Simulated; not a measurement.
# Si4O8, BLYP: a self-consistent calculation at fixed positions

Program: an electronic-structure code (development build), plane waves with its own PAW datasets. The cell matches entry 9006305 of the Crystallography Open Database, at 1.019 times its volume per atom.

## Input

Lengths are in Å, energies in eV and positions fractional. Keys for the starting density, mixing and convergence are left out.

```yaml
crystal:
  lattice:
    - [4.24321389, 0.0, 0.0]
    - [0.0, 4.04597679, 0.0]
    - [-3.80647461, 0.0, 6.68245305]
  atoms:
    - { symbol: Si, position: [0.0, 0.49891, 0.0] }
    - { symbol: Si, position: [0.0, 0.50109, 0.5] }
    - { symbol: Si, position: [0.30231, 0.10448, 0.37836] }
    - { symbol: Si, position: [0.30231, 0.89552, 0.87836] }
    - { symbol: O, position: [0.34155, 0.26088, 0.58341] }
    - { symbol: O, position: [0.34155, 0.73912, 0.08341] }
    - { symbol: O, position: [0.68329, 0.20774, 0.3831] }
    - { symbol: O, position: [0.68329, 0.79226, 0.8831] }
    - { symbol: O, position: [0.13105, 0.27048, 0.86496] }
    - { symbol: O, position: [0.13105, 0.72952, 0.36496] }
    - { symbol: O, position: [0.98917, 0.30762, 0.18536] }
    - { symbol: O, position: [0.98917, 0.69238, 0.68536] }
kpoints:
  mp_grid: { grid: [5, 5, 3], shift: [0.5, 0.0, 0.0] }
magnetization:
  spin_polarized: false
scf:
  occupations: { method: fermi_dirac }
  lower_state_search: "off"
hamiltonian:
  pseudopotentials: { kind: paw }
  xc: blyp
basis:
  ecutwfc: 420
```

## Result

- Free energy: -7119.5381 eV per cell, -593.2948 eV per atom (its zero depends on the PAW datasets)
- Energy extrapolated to zero smearing: -7119.5381 eV per cell
- Valence electrons: 64
- k-points at the start of the run: 24
- Spin: not polarised

Electrons near each atom are the smooth valence density's integral over a sphere (radii in Å: Si 1.40, O 0.95). The spheres may overlap, only waves up to 11 Å⁻¹ are summed, and the values aren't ionic charges.

| Atom | Electrons |
|---|---|
| Si 1 | 6.90 |
| Si 2 | 6.90 |
| Si 3 | 6.92 |
| Si 4 | 6.92 |
| O 5 | 6.04 |
| O 6 | 6.04 |
| O 7 | 5.95 |
| O 8 | 5.95 |
| O 9 | 5.97 |
| O 10 | 5.97 |
| O 11 | 6.01 |
| O 12 | 6.01 |

Long-wave Fourier components of the smooth valence density, as its integral over the cell times exp(-iG·r), in electrons:

| h k l | d, Å | Re | Im |
|---|---|---|---|
| 0 1 0 | 4.046 | -3.67 | 0.00 |
| 1 0 0 | 3.687 | 9.31 | -8.81 |
| 1 0 -2 | 3.476 | -2.18 | -2.43 |
| 0 1 1 | 3.461 | -3.72 | 6.65 |
| 0 1 -1 | 3.461 | 3.72 | 6.65 |
| 0 0 2 | 3.341 | 0.49 | 5.88 |
| 1 1 -1 | 2.925 | 0.17 | -0.65 |
| 1 -1 -1 | 2.925 | -0.17 | 0.65 |
| 1 1 0 | 2.725 | -5.77 | 2.31 |
| 1 -1 0 | 2.725 | -5.77 | 2.31 |
| 1 1 -2 | 2.636 | 2.66 | 0.40 |
| 1 -1 -2 | 2.636 | 2.66 | 0.40 |
| 0 1 2 | 2.576 | 1.05 | 4.56 |
| 0 1 -2 | 2.576 | 1.05 | -4.56 |

This state isn't known to be the ground state.
